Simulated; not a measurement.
# Hg6S4Cl4, r2SCAN: a self-consistent calculation at fixed positions

Program: an electronic-structure code (development build), plane waves with its own PAW datasets. The cell is strained, with displaced atoms. It was generated, and needn't be a real material.

## Input

Lengths are in Å, energies in eV and positions fractional. Keys for the starting density, mixing and convergence are left out.

```yaml
crystal:
  lattice:
    - [-4.242041, 4.447588, 4.376992]
    - [4.346627, -4.425553, 4.459543]
    - [4.309116, 4.492628, -4.354956]
  atoms:
    - { symbol: Hg, position: [0.259642, 0.56446, 0.311809] }
    - { symbol: Hg, position: [0.745485, 0.938394, 0.201583] }
    - { symbol: Hg, position: [0.320264, 0.245725, 0.559142] }
    - { symbol: Hg, position: [0.201765, 0.760675, 0.951719] }
    - { symbol: Hg, position: [0.564043, 0.313472, 0.259167] }
    - { symbol: Hg, position: [0.961865, 0.185166, 0.760495] }
    - { symbol: S, position: [0.530748, 0.529055, 0.535677] }
    - { symbol: S, position: [0.5102, 0.012271, 0.962699] }
    - { symbol: S, position: [0.959861, 0.496611, 0.999367] }
    - { symbol: S, position: [0.984545, 0.954258, 0.49742] }
    - { symbol: Cl, position: [0.027783, 0.028825, 0.031076] }
    - { symbol: Cl, position: [0.507389, 0.012505, 0.490552] }
    - { symbol: Cl, position: [0.471064, 0.495604, 0.997038] }
    - { symbol: Cl, position: [0.001636, 0.492341, 0.511215] }
kpoints:
  mp_grid: { grid: [3, 3, 3], shift: [0.5, 0.5, 0.5] }
magnetization:
  spin_polarized: false
scf:
  occupations: { method: cold, width: 0.0104 }
  lower_state_search: "off"
hamiltonian:
  pseudopotentials: { kind: paw }
  xc: r2scan
basis:
  ecutwfc: 500
```

## Result

- Free energy: -90931.1519 eV per cell, -6495.0823 eV per atom (its zero depends on the PAW datasets)
- Energy extrapolated to zero smearing: -90931.1519 eV per cell
- Valence electrons: 172
- k-points at the start of the run: 14
- Spin: not polarised

Electrons near each atom are the smooth valence density's integral over a sphere (radii in Å: Hg 1.40, S 1.32, Cl 1.28). The spheres may overlap, only waves up to 11 Å⁻¹ are summed, and the values aren't ionic charges.

| Atom | Electrons |
|---|---|
| Hg 1 | 18.57 |
| Hg 2 | 18.59 |
| Hg 3 | 18.60 |
| Hg 4 | 18.56 |
| Hg 5 | 18.68 |
| Hg 6 | 18.70 |
| S 7 | 5.50 |
| S 8 | 5.34 |
| S 9 | 5.31 |
| S 10 | 5.48 |
| Cl 11 | 6.22 |
| Cl 12 | 6.22 |
| Cl 13 | 6.21 |
| Cl 14 | 6.21 |

Long-wave Fourier components of the smooth valence density, as the integral over the cell of the density times exp(-iG·r), in electrons:

| h k l | d, Å | Re | Im |
|---|---|---|---|
| 1 0 0 | 6.298 | -2.94 | -20.6 |
| 0 1 -1 | 6.269 | -1.30 | 17.6 |
| 0 0 1 | 6.265 | -0.96 | -20.3 |
| 0 1 0 | 6.257 | 1.64 | -19.1 |
| 1 -1 0 | 6.171 | 2.35 | 17.4 |
| 1 0 -1 | 6.109 | 0.41 | -22.3 |
| 1 -1 1 | 4.470 | -18.1 | 4.41 |
| 1 1 -1 | 4.417 | -18.7 | -2.59 |
| 1 -1 -1 | 4.327 | -19.4 | 0.45 |
| 1 0 1 | 3.662 | 22.4 | 32.4 |
| 1 1 0 | 3.646 | 19.6 | 32.9 |
| 0 1 -2 | 3.620 | 14.2 | 32.5 |
| 0 2 -1 | 3.615 | -20.6 | 33.3 |
| 0 1 1 | 3.613 | 20.7 | 33.6 |

This state isn't known to be the ground state.
